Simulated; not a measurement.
# Ag4Al4S8, PBE: a self-consistent calculation at fixed positions

Program: an electronic-structure code (development build), plane waves with its own PAW datasets. The cell is a slab in vacuum. It was generated, and needn't be a real material.

## Input

Lengths are in Å, energies in eV and positions fractional. Keys for the starting density, mixing and convergence are left out.

```yaml
crystal:
  lattice:
    - [5.776879, 0.0, 0.0]
    - [2.758665, 5.872076, 0.0]
    - [0.0, 0.0, 20.051076]
  atoms:
    - { symbol: Ag, position: [0.871151, 0.312105, 0.167394] }
    - { symbol: Ag, position: [0.654586, 0.794462, 0.413349] }
    - { symbol: Ag, position: [0.156239, 0.701803, 0.107815] }
    - { symbol: Ag, position: [0.953213, 0.171973, 0.350313] }
    - { symbol: Al, position: [0.461649, 0.081095, 0.048532] }
    - { symbol: Al, position: [0.257915, 0.55367, 0.291222] }
    - { symbol: Al, position: [0.55706, 0.941248, 0.230429] }
    - { symbol: Al, position: [0.34436, 0.407821, 0.476207] }
    - { symbol: S, position: [0.415977, 0.781113, 0.01688] }
    - { symbol: S, position: [0.196612, 0.245176, 0.258328] }
    - { symbol: S, position: [0.064323, 0.379737, 0.062137] }
    - { symbol: S, position: [0.871563, 0.837227, 0.30718] }
    - { symbol: S, position: [0.699744, 0.017156, 0.136888] }
    - { symbol: S, position: [0.512652, 0.471199, 0.380979] }
    - { symbol: S, position: [0.459808, 0.649175, 0.212196] }
    - { symbol: S, position: [0.242529, 0.118839, 0.453326] }
kpoints:
  mp_grid: { grid: [4, 3, 1], shift: [0.5, 0.0, 0.0] }
magnetization:
  spin_polarized: false
scf:
  occupations: { method: fermi_dirac }
  lower_state_search: "off"
hamiltonian:
  pseudopotentials: { kind: paw }
  xc: pbe
basis:
  ecutwfc: 420
```

## Result

- Free energy: -39734.1352 eV per cell, -2483.3834 eV per atom (its zero depends on the PAW datasets)
- Energy extrapolated to zero smearing: -39733.9938 eV per cell
- Valence electrons: 136
- k-points at the start of the run: 6
- Spin: not polarised

Electrons near each atom are the smooth valence density's integral over a sphere (radii in Å: Ag 1.40, Al 1.40, S 1.32). The spheres may overlap, only waves up to 11 Å⁻¹ are summed, and the values aren't ionic charges.

| Atom | Electrons |
|---|---|
| Ag 1 | 18.03 |
| Ag 2 | 17.94 |
| Ag 3 | 17.97 |
| Ag 4 | 18.05 |
| Al 5 | 2.35 |
| Al 6 | 2.57 |
| Al 7 | 2.61 |
| Al 8 | 2.00 |
| S 9 | 5.24 |
| S 10 | 5.52 |
| S 11 | 5.26 |
| S 12 | 5.52 |
| S 13 | 5.54 |
| S 14 | 5.48 |
| S 15 | 5.51 |
| S 16 | 5.29 |

Long-wave Fourier components of the smooth valence density, as its integral over the cell times exp(-iG·r), in electrons:

| h k l | d, Å | Re | Im |
|---|---|---|---|
| 0 0 1 | 20.051 | 0.60 | -90.1 |
| 0 0 2 | 10.025 | -3.66 | -0.30 |
| 0 0 3 | 6.684 | -2.98 | -42.8 |
| 0 1 0 | 5.872 | 2.06 | 1.22 |
| 0 1 1 | 5.635 | -19.1 | 4.49 |
| 0 1 -1 | 5.635 | -6.80 | 5.04 |
| 1 0 0 | 5.229 | 17.5 | 7.22 |
| 1 1 0 | 5.138 | 6.24 | -20.4 |
| 0 1 2 | 5.067 | 4.50 | 35.0 |
| 0 1 -2 | 5.067 | 0.27 | 1.23 |
| 1 0 1 | 5.059 | 20.6 | -34.0 |
| 1 0 -1 | 5.059 | 0.44 | 2.47 |
| 0 0 4 | 5.013 | -36.3 | 8.15 |
| 1 1 1 | 4.977 | -0.09 | -0.05 |

This state isn't known to be the ground state.
